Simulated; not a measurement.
# TiSb2, r2SCAN: a self-consistent calculation at fixed positions

Program: an electronic-structure code (development build), plane waves with its own PAW datasets. The cell is a crystal's, with a point defect. It was generated, and needn't be a real material.

## Input

Lengths are in Å, energies in eV and positions fractional. Keys for the starting density, mixing and convergence are left out.

```yaml
crystal:
  lattice:
    - [2.028438, 3.519168, 0.053805]
    - [-2.069674, 3.542976, 0.058723]
    - [-0.007531, 0.099489, 6.268891]
  atoms:
    - { symbol: Ti, position: [0.065731, 0.91977, 0.026137] }
    - { symbol: Sb, position: [0.261114, 0.336802, 0.320101] }
    - { symbol: Sb, position: [0.54948, 0.721183, 0.768661] }
kpoints:
  mp_grid: { grid: [5, 5, 3], shift: [0.5, 0.5, 0.0] }
magnetization:
  spin_polarized: false
scf:
  occupations: { method: fermi_dirac }
  lower_state_search: "off"
hamiltonian:
  pseudopotentials: { kind: paw }
  xc: r2scan
basis:
  ecutwfc: 500
```

## Result

- Free energy: -15501.3261 eV per cell, -5167.1087 eV per atom (its zero depends on the PAW datasets)
- Energy extrapolated to zero smearing: -15501.2692 eV per cell
- Valence electrons: 42
- k-points at the start of the run: 38
- Spin: not polarised

Electrons near each atom are the smooth valence density's integral over a sphere (radii in Å: Ti 1.40, Sb 1.40). The spheres may overlap, only waves up to 11 Å⁻¹ are summed, and the values aren't ionic charges.

| Atom | Electrons |
|---|---|
| Ti 1 | 10.82 |
| Sb 2 | 12.98 |
| Sb 3 | 13.18 |

Long-wave Fourier components of the smooth valence density, as its integral over the cell times exp(-iG·r), in electrons:

| h k l | d, Å | Re | Im |
|---|---|---|---|
| 0 0 1 | 6.266 | 6.25 | -0.53 |
| 0 1 0 | 3.562 | 0.12 | 5.35 |
| 1 1 0 | 3.530 | -1.36 | -3.46 |
| 1 0 0 | 3.526 | -2.82 | -10.3 |
| 0 0 2 | 3.133 | -7.73 | 6.82 |
| 0 1 1 | 3.121 | -7.18 | 9.59 |
| 1 1 1 | 3.118 | 24.2 | 1.67 |
| 1 0 1 | 3.092 | -5.54 | -7.98 |
| 0 1 -1 | 3.073 | 23.3 | 6.32 |
| 1 0 -1 | 3.055 | 17.1 | 10.2 |
| 1 1 -1 | 3.034 | -3.47 | -6.91 |
| 1 1 2 | 2.381 | 8.87 | -1.75 |
| 0 1 2 | 2.374 | 12.3 | -4.97 |
| 1 0 2 | 2.359 | 16.0 | -3.59 |

This state isn't known to be the ground state.
